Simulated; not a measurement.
# Na2Se4Al2Ca, a composed functional: a self-consistent calculation at fixed positions

Program: an electronic-structure code (development build), plane waves with its own PAW datasets. The cell is a stack of two films. It was generated, and needn't be a real material.

## Input

Lengths are in Å, energies in eV and positions fractional. Keys for the starting density, mixing and convergence are left out.

```yaml
crystal:
  lattice:
    - [3.750963, 0.024363, -0.02754]
    - [-1.541687, 3.362337, 0.022865]
    - [-0.119186, 0.054482, 16.442726]
  atoms:
    - { symbol: Na, position: [0.469007, 0.336471, 0.345088] }
    - { symbol: Na, position: [0.181857, 0.690068, 0.738709] }
    - { symbol: Se, position: [0.550721, 0.280289, 0.077267] }
    - { symbol: Se, position: [0.261988, 0.683167, 0.447591] }
    - { symbol: Se, position: [0.969937, 0.111935, 0.224268] }
    - { symbol: Se, position: [0.603753, 0.393971, 0.63414] }
    - { symbol: Al, position: [0.232913, 0.752115, 0.141594] }
    - { symbol: Al, position: [0.812673, 0.87217, 0.523552] }
    - { symbol: Ca, position: [0.387079, 0.807965, 0.900678] }
kpoints:
  mp_grid: { grid: [5, 5, 2], shift: [0.0, 0.0, 0.5] }
magnetization:
  spin_polarized: false
scf:
  occupations: { method: methfessel_paxton, width: 0.1975 }
  lower_state_search: "off"
hamiltonian:
  pseudopotentials: { kind: paw }
  xc:
    exchange: { pbe: { weight: 1.0, kappa: 0.47, mu: 0.1863 } }
    correlation: pbesol
basis:
  ecutwfc: 420
```

## Result

- Free energy: -27648.7773 eV per cell, -3072.0864 eV per atom (its zero depends on the PAW datasets)
- Energy extrapolated to zero smearing: -27648.7776 eV per cell
- Valence electrons: 98
- k-points at the start of the run: 25
- Spin: not polarised

Electrons near each atom are the smooth valence density's integral over a sphere (radii in Å: Na 1.40, Se 1.40, Al 1.40, Ca 1.40). The spheres may overlap, only waves up to 11 Å⁻¹ are summed, and the values aren't ionic charges.

| Atom | Electrons |
|---|---|
| Na 1 | 8.51 |
| Na 2 | 8.39 |
| Se 3 | 15.29 |
| Se 4 | 15.30 |
| Se 5 | 15.22 |
| Se 6 | 15.09 |
| Al 7 | 2.49 |
| Al 8 | 2.16 |
| Ca 9 | 8.36 |

Long-wave Fourier components of the smooth valence density, as its integral over the cell times exp(-iG·r), in electrons:

| h k l | d, Å | Re | Im |
|---|---|---|---|
| 0 0 1 | 16.441 | -7.69 | -10.8 |
| 0 0 2 | 8.221 | -2.53 | -11.0 |
| 0 0 3 | 5.480 | 2.82 | -7.03 |
| 0 0 4 | 4.110 | -7.81 | 12.1 |
| 1 0 0 | 3.420 | -18.1 | -10.5 |
| 0 1 0 | 3.372 | -10.7 | -8.43 |
| 1 0 -1 | 3.355 | -2.70 | 13.8 |
| 1 0 1 | 3.341 | 0.34 | 0.03 |
| 0 1 1 | 3.308 | -4.48 | -20.8 |
| 0 1 -1 | 3.299 | 31.6 | 2.10 |
| 0 0 5 | 3.288 | -4.01 | -23.0 |
| 1 0 -2 | 3.169 | -38.8 | -6.67 |
| 1 0 2 | 3.146 | 2.87 | -0.83 |
| 1 -1 0 | 3.128 | -8.68 | -10.4 |

This state isn't known to be the ground state.
